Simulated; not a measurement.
# O6Rb2Na3SmB2, a composed functional: a self-consistent calculation at fixed positions

Program: an electronic-structure code (development build), plane waves with its own PAW datasets. The cell is a crystal's, with a point defect. It was generated, and needn't be a real material.

## Input

Lengths are in Å, energies in eV and positions fractional. Keys for the starting density, mixing and convergence are left out.

```yaml
crystal:
  lattice:
    - [6.144579, 0.124211, -0.116157]
    - [0.115036, 5.791205, -0.029664]
    - [-0.105096, -0.02898, 5.742891]
  atoms:
    - { symbol: O, position: [0.247508, 0.955652, 0.645104] }
    - { symbol: O, position: [0.252125, 0.526631, 0.664913] }
    - { symbol: O, position: [0.743567, 0.031243, 0.349452] }
    - { symbol: O, position: [0.742002, 0.469843, 0.329435] }
    - { symbol: Rb, position: [0.768008, 0.712225, 0.883102] }
    - { symbol: Rb, position: [0.24954, 0.249347, 0.098504] }
    - { symbol: O, position: [0.263959, 0.741101, 0.049076] }
    - { symbol: O, position: [0.740852, 0.252156, 0.968946] }
    - { symbol: Na, position: [0.477298, 0.753484, 0.367848] }
    - { symbol: Na, position: [0.00197, 0.75528, 0.333627] }
    - { symbol: Sm, position: [0.982528, 0.214389, 0.615296] }
    - { symbol: Na, position: [0.521483, 0.258852, 0.616202] }
    - { symbol: B, position: [0.267478, 0.744907, 0.826488] }
    - { symbol: B, position: [0.757226, 0.248391, 0.215421] }
kpoints:
  mp_grid: { grid: [3, 3, 3], shift: [0.0, 0.0, 0.5] }
magnetization:
  spin_polarized: false
scf:
  occupations: { method: methfessel_paxton, width: 0.0128 }
  lower_state_search: "off"
hamiltonian:
  pseudopotentials: { kind: paw }
  xc: { exchange: { rpbe: 0.71, b88: 0.29 }, correlation: lyp }
total_charge: 1
basis:
  ecutwfc: 420
```

## Result

- Free energy: -23021.5705 eV per cell, -1644.3979 eV per atom (its zero depends on the PAW datasets)
- Energy extrapolated to zero smearing: -23021.5705 eV per cell
- Valence electrons: 102
- k-points at the start of the run: 14
- Spin: not polarised

Electrons near each atom are the smooth valence density's integral over a sphere (radii in Å: O 0.95, Rb 1.40, Na 1.40, Sm 1.40, B 1.15). The spheres may overlap, only waves up to 11 Å⁻¹ are summed, and the values aren't ionic charges.

| Atom | Electrons |
|---|---|
| O 1 | 5.72 |
| O 2 | 5.70 |
| O 3 | 5.78 |
| O 4 | 5.79 |
| Rb 5 | 7.48 |
| Rb 6 | 7.49 |
| O 7 | 5.92 |
| O 8 | 5.80 |
| Na 9 | 8.44 |
| Na 10 | 8.44 |
| Sm 11 | 13.91 |
| Na 12 | 8.44 |
| B 13 | 4.47 |
| B 14 | 4.61 |

Long-wave Fourier components of the smooth valence density, as its integral over the cell times exp(-iG·r), in electrons:

| h k l | d, Å | Re | Im |
|---|---|---|---|
| 1 0 0 | 6.138 | 4.61 | 1.27 |
| 0 1 0 | 5.787 | 0.65 | -4.64 |
| 0 0 1 | 5.740 | -14.3 | 0.71 |
| 1 1 0 | 4.297 | 13.7 | -4.08 |
| 1 0 -1 | 4.272 | -10.8 | -3.54 |
| 1 -1 0 | 4.130 | -7.49 | 2.41 |
| 1 0 1 | 4.117 | 7.19 | 0.84 |
| 0 1 -1 | 4.094 | -17.1 | 4.39 |
| 0 1 1 | 4.057 | 8.89 | 4.32 |
| 1 1 -1 | 3.495 | -5.79 | 1.26 |
| 1 1 1 | 3.387 | -1.51 | 3.66 |
| 1 -1 -1 | 3.382 | 1.62 | -5.93 |
| 1 -1 1 | 3.323 | -2.84 | -2.13 |
| 2 0 0 | 3.069 | -10.2 | 2.65 |

This state isn't known to be the ground state.
